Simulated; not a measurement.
# Ni2Se2, PBE: a self-consistent calculation at fixed positions

Program: an electronic-structure code (development build), plane waves with its own PAW datasets. The cell is a crystal's, with a point defect. It was generated, and needn't be a real material.

## Input

Lengths are in Å, energies in eV and positions fractional. Keys for the starting density, mixing and convergence are left out.

```yaml
crystal:
  lattice:
    - [1.881132, 3.213044, 0.008786]
    - [-1.854563, 3.197705, 0.00539]
    - [0.004946, 0.011919, 5.436697]
  atoms:
    - { symbol: Ni, position: [0.021953, 0.012543, 0.99922], spin: 2.0 }
    - { symbol: Se, position: [0.971911, 0.004071, 0.510081] }
    - { symbol: Ni, position: [0.406025, 0.306628, 0.265124], spin: 2.0 }
    - { symbol: Se, position: [0.685008, 0.6746, 0.736572] }
kpoints:
  mp_grid: { grid: [6, 6, 4], shift: [0.0, 0.0, 0.0] }
magnetization:
  spin_polarized: true
scf:
  occupations: { method: fermi_dirac, width: 0.0866 }
hamiltonian:
  pseudopotentials: { kind: paw }
  xc: pbe
basis:
  ecutwfc: 420
```

## Result

- Free energy: -22615.0142 eV per cell, -5653.7536 eV per atom (its zero depends on the PAW datasets)
- Energy extrapolated to zero smearing: -22614.9713 eV per cell
- Valence electrons: 68
- k-points at the start of the run: 76
- Spin: collinear, with every site's spin moment under 0.01 μB

Electrons near each atom are the smooth valence density's integral over a sphere (radii in Å: Ni 1.38, Se 1.40). The spheres may overlap, only waves up to 11 Å⁻¹ are summed, and the values aren't ionic charges.

| Atom | Electrons |
|---|---|
| Ni 1 | 17.52 |
| Se 2 | 15.38 |
| Ni 3 | 17.58 |
| Se 4 | 15.24 |

Long-wave Fourier components of the smooth valence density, as its integral over the cell times exp(-iG·r), in electrons:

| h k l | d, Å | Re | Im |
|---|---|---|---|
| 0 0 1 | 5.437 | -0.23 | -1.48 |
| 1 0 0 | 3.239 | 8.84 | 2.64 |
| 0 1 0 | 3.216 | 15.2 | -4.52 |
| 1 1 0 | 3.205 | 14.4 | 3.62 |
| 1 0 1 | 2.787 | -12.5 | 3.83 |
| 1 0 -1 | 2.778 | 21.0 | -11.2 |
| 0 1 1 | 2.769 | -17.6 | 0.20 |
| 0 1 -1 | 2.767 | 24.9 | -0.94 |
| 1 1 1 | 2.766 | 23.9 | -7.68 |
| 1 1 -1 | 2.756 | -17.0 | -2.10 |
| 0 0 2 | 2.718 | 0.33 | -0.35 |
| 1 0 2 | 2.086 | 33.3 | -3.58 |
| 1 0 -2 | 2.078 | 28.0 | 0.61 |
| 1 1 2 | 2.078 | 23.0 | -5.80 |

This state isn't known to be the ground state.
